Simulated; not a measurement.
# Sc4Sn2Ni4, r2SCAN: a self-consistent calculation at fixed positions

Program: an electronic-structure code (development build), plane waves with its own PAW datasets. The cell is a slab in vacuum. It was generated, and needn't be a real material.

## Input

Lengths are in Å, energies in eV and positions fractional. Keys for the starting density, mixing and convergence are left out.

```yaml
crystal:
  lattice:
    - [3.33831, 0.0, 0.0]
    - [-0.254749, 10.152504, 0.0]
    - [0.0, 0.0, 20.85685063]
  atoms:
    - { symbol: Sc, position: [0.517559, 0.071848, 0.42203618] }
    - { symbol: Sc, position: [0.54262, 0.888825, 0.59131613] }
    - { symbol: Sc, position: [0.507969, 0.560923, 0.50972588] }
    - { symbol: Sc, position: [0.514295, 0.225574, 0.59242214] }
    - { symbol: Sn, position: [0.031421, 0.806671, 0.46546886] }
    - { symbol: Sn, position: [0.020039, 0.308877, 0.46611404] }
    - { symbol: Ni, position: [0.019841, 0.064871, 0.53199006] }
    - { symbol: Ni, position: [0.049052, 0.690734, 0.59093281] }
    - { symbol: Ni, position: [0.017436, 0.564064, 0.40753996] }
    - { symbol: Ni, position: [0.045001, 0.435766, 0.59246004] }
kpoints:
  mp_grid: { grid: [5, 2, 1], shift: [0.5, 0.5, 0.0] }
magnetization:
  spin_polarized: false
scf:
  occupations: { method: fermi_dirac, width: 0.1093 }
  lower_state_search: "off"
hamiltonian:
  pseudopotentials: { kind: paw }
  xc: r2scan
efield:
  axis: 3
  dipole_correction: true
basis:
  ecutwfc: 500
```

## Result

- Free energy: -44018.4278 eV per cell, -4401.8428 eV per atom (its zero depends on the PAW datasets)
- Energy extrapolated to zero smearing: -44018.2539 eV per cell
- Valence electrons: 144
- k-points at the start of the run: 5
- Spin: not polarised

Electrons near each atom are the smooth valence density's integral over a sphere (radii in Å: Sc 1.40, Sn 1.40, Ni 1.38). The spheres may overlap, only waves up to 11 Å⁻¹ are summed, and the values aren't ionic charges.

| Atom | Electrons |
|---|---|
| Sc 1 | 9.34 |
| Sc 2 | 9.47 |
| Sc 3 | 9.55 |
| Sc 4 | 9.46 |
| Sn 5 | 12.23 |
| Sn 6 | 12.25 |
| Ni 7 | 17.59 |
| Ni 8 | 17.48 |
| Ni 9 | 17.24 |
| Ni 10 | 17.42 |

Long-wave Fourier components of the smooth valence density, as its integral over the cell times exp(-iG·r), in electrons:

| h k l | d, Å | Re | Im |
|---|---|---|---|
| 0 0 1 | 20.857 | -128 | 14.7 |
| 0 0 2 | 10.428 | 86.0 | -23.4 |
| 0 1 0 | 10.152 | -13.7 | 5.28 |
| 0 1 1 | 9.129 | 9.95 | -3.97 |
| 0 1 -1 | 9.129 | 10.4 | -3.84 |
| 0 1 2 | 7.274 | -0.82 | 0.00 |
| 0 1 -2 | 7.274 | -1.38 | 0.61 |
| 0 0 3 | 6.952 | -33.3 | 22.8 |
| 0 1 3 | 5.736 | -9.95 | 5.54 |
| 0 1 -3 | 5.736 | -9.83 | 2.74 |
| 0 0 4 | 5.214 | -13.1 | -13.9 |
| 0 2 0 | 5.076 | 9.56 | -14.7 |
| 0 2 1 | 4.932 | -15.5 | 6.92 |
| 0 2 -1 | 4.932 | -1.35 | 19.4 |

This state isn't known to be the ground state.
